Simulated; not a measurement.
# Ga2O6, PBE: a self-consistent calculation at fixed positions

Program: an electronic-structure code (development build), plane waves with its own PAW datasets. The cell is a known structure type with other elements put in, then strained and with its atoms displaced. It was generated, and needn't be a real material.

## Input

Lengths are in Å, energies in eV and positions fractional. Keys for the starting density, mixing and convergence are left out.

```yaml
crystal:
  lattice:
    - [4.762153, 0.015502, 0.033376]
    - [-2.367651, 3.961021, -0.176156]
    - [-2.347767, 1.156092, 4.119235]
  atoms:
    - { symbol: Ga, position: [0.99982, 0.013064, 0.012063] }
    - { symbol: Ga, position: [0.489309, 0.482397, 0.520548] }
    - { symbol: O, position: [0.148698, 0.649378, 0.250756] }
    - { symbol: O, position: [0.365846, 0.235717, 0.237084] }
    - { symbol: O, position: [0.744196, 0.8558, 0.248333] }
    - { symbol: O, position: [0.856079, 0.367939, 0.759293] }
    - { symbol: O, position: [0.641107, 0.75465, 0.755967] }
    - { symbol: O, position: [0.252893, 0.145645, 0.753742] }
kpoints:
  mp_grid: { grid: [5, 5, 4], shift: [0.5, 0.5, 0.0] }
magnetization:
  spin_polarized: false
scf:
  occupations: { method: cold, width: 0.2179 }
  lower_state_search: "off"
hamiltonian:
  pseudopotentials: { kind: paw }
  xc: pbe
basis:
  ecutwfc: 420
```

## Result

- Free energy: -10951.6970 eV per cell, -1368.9621 eV per atom (its zero depends on the PAW datasets)
- Energy extrapolated to zero smearing: -10951.6845 eV per cell
- Valence electrons: 62
- k-points at the start of the run: 51
- Spin: not polarised

Electrons near each atom are the smooth valence density's integral over a sphere (radii in Å: Ga 1.40, O 0.95). The spheres may overlap, only waves up to 11 Å⁻¹ are summed, and the values aren't ionic charges.

| Atom | Electrons |
|---|---|
| Ga 1 | 15.39 |
| Ga 2 | 14.94 |
| O 3 | 5.49 |
| O 4 | 5.71 |
| O 5 | 5.53 |
| O 6 | 5.56 |
| O 7 | 5.67 |
| O 8 | 5.59 |

Long-wave Fourier components of the smooth valence density, as its integral over the cell times exp(-iG·r), in electrons:

| h k l | d, Å | Re | Im |
|---|---|---|---|
| 0 0 1 | 4.179 | 1.11 | 0.58 |
| 0 1 0 | 3.864 | 0.43 | -1.62 |
| 1 0 0 | 3.860 | -0.71 | -0.61 |
| 1 -1 -1 | 3.811 | 0.43 | 0.03 |
| 1 -1 0 | 3.497 | 23.9 | -0.27 |
| 1 0 -1 | 3.473 | 24.0 | 2.27 |
| 0 1 1 | 3.236 | 23.6 | -2.79 |
| 0 1 -1 | 2.557 | 11.9 | 2.12 |
| 1 0 1 | 2.456 | 11.7 | -0.81 |
| 1 -1 -2 | 2.422 | 12.3 | 4.66 |
| 2 -1 -1 | 2.381 | 4.33 | 1.97 |
| 1 1 0 | 2.316 | 5.59 | 0.55 |
| 1 -2 -1 | 2.301 | 7.32 | 1.51 |
| 1 -1 1 | 2.186 | 0.11 | 1.48 |

This state isn't known to be the ground state.
